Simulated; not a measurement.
# RhF4, r2SCAN: a self-consistent calculation at fixed positions

Program: an electronic-structure code (development build), plane waves with its own PAW datasets. The system is an isolated atom, molecule or cluster in a periodic box.

## Input

Lengths are in Å, energies in eV and positions fractional. Keys for the starting density, mixing and convergence are left out.

```yaml
crystal:
  lattice:
    - [13.905987, 0.0, 0.0]
    - [0.0, 13.905987, 0.0]
    - [0.0, 0.0, 13.905987]
  atoms:
    - { symbol: Rh, position: [0.5, 0.5, 0.5], spin: 1 }
    - { symbol: F, position: [0.574674828, 0.574674828, 0.574674828] }
    - { symbol: F, position: [0.574674828, 0.425325172, 0.425325172] }
    - { symbol: F, position: [0.425325172, 0.574674828, 0.425325172] }
    - { symbol: F, position: [0.425325172, 0.425325172, 0.574674828] }
kpoints:
  mp_grid: { grid: [1, 1, 1], shift: [0.0, 0.0, 0.0] }
magnetization:
  spin_polarized: true
scf:
  occupations: { method: fermi_dirac, width: 0.0129 }
hamiltonian:
  pseudopotentials: { kind: paw }
  xc: r2scan
basis:
  ecutwfc: 500
```

## Result

- Free energy: -9647.5586 eV per cell, -1929.5117 eV per atom (its zero depends on the PAW datasets)
- Energy extrapolated to zero smearing: -9647.5586 eV per cell
- Valence electrons: 45
- k-points at the start of the run: 1 (the crystal's symmetry wasn't imposed)
- Spin: collinear
- Total spin moment of the cell: about 1.0 μB

Electrons near each atom are the smooth valence density's integral over a sphere (radii in Å: Rh 1.40, F 0.96). The spheres may overlap, only waves up to 11 Å⁻¹ are summed, and the values aren't ionic charges. The spin moments are the program's own, from other spheres that don't overlap.

| Atom | Electrons | Spin moment, μB |
|---|---|---|
| Rh 1 | 17.28 | 0.48 |
| F 2 | 6.73 | 0.12 |
| F 3 | 6.71 | 0.06 |
| F 4 | 6.71 | 0.06 |
| F 5 | 6.71 | 0.06 |

Long-wave Fourier components of the smooth valence density, as its integral over the cell times exp(-iG·r), in electrons:

| h k l | d, Å | Re | Im |
|---|---|---|---|
| 0 0 1 | 13.906 | -41.2 | 0.01 |
| 0 1 0 | 13.906 | -41.2 | 0.01 |
| 1 0 0 | 13.906 | -41.2 | 0.01 |
| 0 1 1 | 9.833 | 37.7 | -0.01 |
| 0 1 -1 | 9.833 | 37.7 | 0.00 |
| 1 0 1 | 9.833 | 37.7 | -0.01 |
| 1 0 -1 | 9.833 | 37.7 | 0.00 |
| 1 1 0 | 9.833 | 37.7 | -0.01 |
| 1 -1 0 | 9.833 | 37.7 | 0.00 |
| 1 1 1 | 8.029 | -34.6 | -2.56 |
| 1 1 -1 | 8.029 | -34.7 | 2.57 |
| 1 -1 1 | 8.029 | -34.7 | 2.57 |
| 1 -1 -1 | 8.029 | -34.7 | -2.57 |
| 0 0 2 | 6.953 | 30.9 | -0.01 |

This state isn't known to be the ground state.
